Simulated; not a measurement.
# BaTiO3, a composed functional: a self-consistent calculation at fixed positions

Program: an electronic-structure code (development build), plane waves with its own PAW datasets. The cell matches entry 9014774 of the Crystallography Open Database, at 0.992 times its volume per atom.

## Input

Lengths are in Å, energies in eV and positions fractional. Keys for the starting density, mixing and convergence are left out.

```yaml
crystal:
  lattice:
    - [-3.97945869, 0.0, 0.0]
    - [0.0, -2.82701145, 2.83349427]
    - [0.0, 2.82701145, 2.83349427]
  atoms:
    - { symbol: Ba, position: [0.0, 0.0, 0.0] }
    - { symbol: Ti, position: [0.5, 0.51, 0.51], spin: 1.0 }
    - { symbol: O, position: [0.0, 0.49, 0.49] }
    - { symbol: O, position: [0.5, 0.984, 0.49] }
    - { symbol: O, position: [0.5, 0.49, 0.984] }
kpoints:
  mp_grid: { grid: [3, 3, 3], shift: [0, 0, 0] }
magnetization:
  spin_polarized: true
scf:
  occupations: { method: cold, width: 0.0278 }
hamiltonian:
  pseudopotentials: { kind: paw }
  xc: { exchange: pbe, correlation: pbe, exx: { coeff: 0.396 } }
basis:
  ecutwfc: 420
```

## Result

The hybrid ran on the mesh above. Its free energy and density were then corrected to a 5×5×5 mesh, by adding the change that a PBE run showed between the two meshes.

- Free energy: -10165.2012 eV per cell, -2033.0402 eV per atom (its zero depends on the PAW datasets)
- Valence electrons: 40
- k-points at the start of the run: 8
- Spin: collinear, with every site's spin moment under 0.01 μB

Electrons near each atom are the smooth valence density's integral over a sphere (radii in Å: Ba 1.40, Ti 1.40, O 0.95). The spheres may overlap, only waves up to 11 Å⁻¹ are summed, and the values aren't ionic charges.

| Atom | Electrons |
|---|---|
| Ba 1 | 7.42 |
| Ti 2 | 11.66 |
| O 3 | 5.78 |
| O 4 | 5.78 |
| O 5 | 5.78 |

Long-wave Fourier components of the smooth valence density, as its integral over the cell times exp(-iG·r), in electrons:

| h k l | d, Å | Re | Im |
|---|---|---|---|
| 0 0 1 | 4.003 | -8.45 | 0.42 |
| 0 1 0 | 4.003 | -8.45 | 0.42 |
| 1 0 0 | 3.979 | -8.44 | 0.00 |
| 0 1 1 | 2.833 | 5.41 | -1.77 |
| 0 1 -1 | 2.827 | 5.36 | 0.00 |
| 1 0 1 | 2.822 | 5.34 | -0.89 |
| 1 0 -1 | 2.822 | 5.34 | 0.89 |
| 1 1 0 | 2.822 | 5.34 | -0.89 |
| 1 -1 0 | 2.822 | 5.34 | 0.89 |
| 1 1 1 | 2.308 | 7.13 | 2.39 |
| 1 -1 -1 | 2.308 | 7.13 | -2.39 |
| 1 1 -1 | 2.305 | 7.19 | 0.00 |
| 1 -1 1 | 2.305 | 7.19 | 0.00 |
| 0 0 2 | 2.001 | 14.7 | 0.82 |

This state isn't known to be the ground state.
